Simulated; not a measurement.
# Sb2Te2I2, HSE06: a self-consistent calculation at fixed positions

Program: an electronic-structure code (development build), plane waves with its own PAW datasets. The cell matches entry 1008205 of the Crystallography Open Database, at 1.033 times its volume per atom.

## Input

Lengths are in Å, energies in eV and positions fractional. Keys for the starting density, mixing and convergence are left out.

```yaml
crystal:
  lattice:
    - [7.653095, 0.0, 0.0]
    - [0.413611, 6.030578, 3.974595]
    - [-1.191093, -1.026869, 3.974595]
  atoms:
    - { symbol: Sb, position: [0.75337, 0.51507, 0.61913] }
    - { symbol: Sb, position: [0.24663, 0.48493, 0.38087] }
    - { symbol: Te, position: [0.09445, 0.25352, 0.92048] }
    - { symbol: Te, position: [0.90555, 0.74648, 0.07952] }
    - { symbol: I, position: [0.63647, 0.20036, 0.21804] }
    - { symbol: I, position: [0.36353, 0.79964, 0.78196] }
kpoints:
  mp_grid: { grid: [2, 2, 3], shift: [0, 0, 0] }
magnetization:
  spin_polarized: false
scf:
  occupations: { method: fermi_dirac }
hamiltonian:
  pseudopotentials: { kind: paw }
  xc: hse06
basis:
  ecutwfc: 420
```

## Result

The hybrid ran on the mesh above. Its free energy and density were then corrected to a 3×3×5 mesh, by adding the change that a PBE run showed between the two meshes.

- Free energy: -41982.6120 eV per cell, -6997.1020 eV per atom (its zero depends on the PAW datasets)
- Valence electrons: 96
- k-points at the start of the run: 8
- Spin: not polarised

Electrons near each atom are the smooth valence density's integral over a sphere (radii in Å: Sb 1.40, Te 1.40, I 1.40). The spheres may overlap, only waves up to 11 Å⁻¹ are summed, and the values aren't ionic charges.

| Atom | Electrons |
|---|---|
| Sb 1 | 12.84 |
| Sb 2 | 12.84 |
| Te 3 | 14.04 |
| Te 4 | 14.04 |
| I 5 | 15.06 |
| I 6 | 15.06 |

Long-wave Fourier components of the smooth valence density, as the integral over the cell of the density times exp(-iG·r), in electrons:

| h k l | d, Å | Re | Im |
|---|---|---|---|
| 1 0 0 | 7.265 | 4.20 | 0.00 |
| 0 1 0 | 6.833 | -17.5 | 0.00 |
| 1 1 0 | 5.403 | -3.27 | 0.00 |
| 1 -1 0 | 4.638 | -9.56 | 0.00 |
| 1 0 -1 | 3.975 | 3.07 | 0.00 |
| 0 1 1 | 3.975 | 3.08 | 0.00 |
| 0 0 1 | 3.884 | 9.35 | 0.00 |
| 1 -1 -1 | 3.881 | 9.34 | 0.00 |
| 2 0 0 | 3.632 | -15.3 | 0.00 |
| 2 1 0 | 3.430 | -22.5 | 0.00 |
| 0 2 0 | 3.417 | -19.9 | 0.00 |
| 1 2 0 | 3.290 | 9.11 | 0.00 |
| 1 1 1 | 3.193 | 31.8 | 0.00 |
| 2 0 -1 | 3.192 | 31.8 | 0.00 |

This state isn't known to be the ground state.
